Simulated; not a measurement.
# HoRu2Si2, a composed functional: a self-consistent calculation at fixed positions

Program: an electronic-structure code (development build), plane waves with its own PAW datasets. The cell is a known structure type with other elements put in, then strained and with its atoms displaced. It was generated, and needn't be a real material.

## Input

Lengths are in Å, energies in eV and positions fractional. Keys for the starting density, mixing and convergence are left out.

```yaml
crystal:
  lattice:
    - [0.039444, 4.08734, -0.098859]
    - [4.05684, 0.039444, 0.059844]
    - [1.976411, 2.181888, -4.984443]
  atoms:
    - { symbol: Ho, position: [0.99531, 0.004961, 0.000626] }
    - { symbol: Ru, position: [0.753175, 0.250587, 0.499059] }
    - { symbol: Ru, position: [0.247931, 0.755952, 0.494125] }
    - { symbol: Si, position: [0.392649, 0.38365, 0.229001] }
    - { symbol: Si, position: [0.619001, 0.612972, 0.763007] }
kpoints:
  mp_grid: { grid: [5, 5, 4], shift: [0.0, 0.5, 0.5] }
magnetization:
  spin_polarized: false
scf:
  occupations: { method: methfessel_paxton, width: 0.1288 }
hamiltonian:
  pseudopotentials: { kind: paw }
  xc: { exchange: r2scan, correlation: pbe }
basis:
  ecutwfc: 500
```

## Result

- Free energy: -24388.1325 eV per cell, -4877.6265 eV per atom (its zero depends on the PAW datasets)
- Energy extrapolated to zero smearing: -24388.1222 eV per cell
- Valence electrons: 61
- k-points at the start of the run: 50
- Spin: not polarised

Electrons near each atom are the smooth valence density's integral over a sphere (radii in Å: Ho 1.40, Ru 1.40, Si 1.40). The spheres may overlap, only waves up to 11 Å⁻¹ are summed, and the values aren't ionic charges.

| Atom | Electrons |
|---|---|
| Ho 1 | 18.87 |
| Ru 2 | 15.41 |
| Ru 3 | 15.41 |
| Si 4 | 3.99 |
| Si 5 | 4.00 |

Long-wave Fourier components of the smooth valence density, as its integral over the cell times exp(-iG·r), in electrons:

| h k l | d, Å | Re | Im |
|---|---|---|---|
| 0 0 1 | 4.959 | -8.54 | -0.62 |
| 1 0 1 | 3.842 | 12.1 | 0.42 |
| 0 1 0 | 3.793 | 13.1 | -0.53 |
| 0 1 1 | 3.715 | 12.7 | -0.64 |
| 1 0 0 | 3.713 | 13.0 | 0.56 |
| 1 1 1 | 2.907 | -3.58 | -0.03 |
| 1 -1 0 | 2.848 | -3.56 | 0.38 |
| 1 0 2 | 2.632 | 13.9 | 0.31 |
| 0 1 -1 | 2.601 | 12.4 | -0.32 |
| 1 -1 1 | 2.530 | 28.1 | 1.30 |
| 0 1 2 | 2.526 | 12.3 | -0.42 |
| 1 1 2 | 2.522 | 28.0 | 0.19 |
| 1 0 -1 | 2.511 | 12.4 | 0.35 |
| 1 1 0 | 2.494 | 27.7 | -0.41 |

This state isn't known to be the ground state.
